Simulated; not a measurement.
# I2Na2Cl2, r2SCAN: a self-consistent calculation at fixed positions

Program: an electronic-structure code (development build), plane waves with its own PAW datasets. The cell is a known structure type with other elements put in, then strained and with its atoms displaced. It was generated, and needn't be a real material.

## Input

Lengths are in Å, energies in eV and positions fractional. Keys for the starting density, mixing and convergence are left out.

```yaml
crystal:
  lattice:
    - [4.961086, -0.044312, 0.045882]
    - [-0.044312, 4.944783, 0.063847]
    - [0.077401, 0.107706, 8.153134]
  atoms:
    - { symbol: I, position: [0.734759, 0.229691, 0.501001] }
    - { symbol: I, position: [0.218479, 0.775002, 0.496661] }
    - { symbol: Na, position: [0.216925, 0.220703, 0.160357] }
    - { symbol: Na, position: [0.814349, 0.778711, 0.854923] }
    - { symbol: Cl, position: [0.263629, 0.251399, 0.712835] }
    - { symbol: Cl, position: [0.741024, 0.724381, 0.303783] }
kpoints:
  mp_grid: { grid: [4, 4, 3], shift: [0.5, 0.5, 0.0] }
magnetization:
  spin_polarized: false
scf:
  occupations: { method: gaussian, width: 0.0219 }
  lower_state_search: "off"
hamiltonian:
  pseudopotentials: { kind: paw }
  xc: r2scan
basis:
  ecutwfc: 500
```

## Result

- Free energy: -20201.8340 eV per cell, -3366.9723 eV per atom (its zero depends on the PAW datasets)
- Energy extrapolated to zero smearing: -20201.8337 eV per cell
- Valence electrons: 66
- k-points at the start of the run: 24
- Spin: not polarised

Electrons near each atom are the smooth valence density's integral over a sphere (radii in Å: I 1.40, Na 1.40, Cl 1.28). The spheres may overlap, only waves up to 11 Å⁻¹ are summed, and the values aren't ionic charges.

| Atom | Electrons |
|---|---|
| I 1 | 15.00 |
| I 2 | 15.00 |
| Na 3 | 8.06 |
| Na 4 | 8.06 |
| Cl 5 | 6.20 |
| Cl 6 | 6.21 |

Long-wave Fourier components of the smooth valence density, as its integral over the cell times exp(-iG·r), in electrons:

| h k l | d, Å | Re | Im |
|---|---|---|---|
| 0 0 1 | 8.150 | -25.6 | -0.47 |
| 1 0 0 | 4.960 | 5.23 | -0.29 |
| 0 1 0 | 4.943 | 5.76 | -0.18 |
| 0 1 1 | 4.277 | -3.64 | 0.74 |
| 1 0 1 | 4.273 | -0.59 | 0.43 |
| 1 0 -1 | 4.201 | 3.57 | -1.21 |
| 0 1 -1 | 4.178 | 0.07 | -0.42 |
| 0 0 2 | 4.075 | 11.4 | 1.76 |
| 1 -1 0 | 3.534 | 0.28 | -5.78 |
| 1 1 0 | 3.470 | 1.72 | 3.64 |
| 1 -1 -1 | 3.248 | 25.3 | 2.96 |
| 1 -1 1 | 3.236 | 27.6 | 2.49 |
| 1 1 1 | 3.230 | -32.3 | -1.22 |
| 0 1 2 | 3.186 | -14.2 | 1.39 |

This state isn't known to be the ground state.
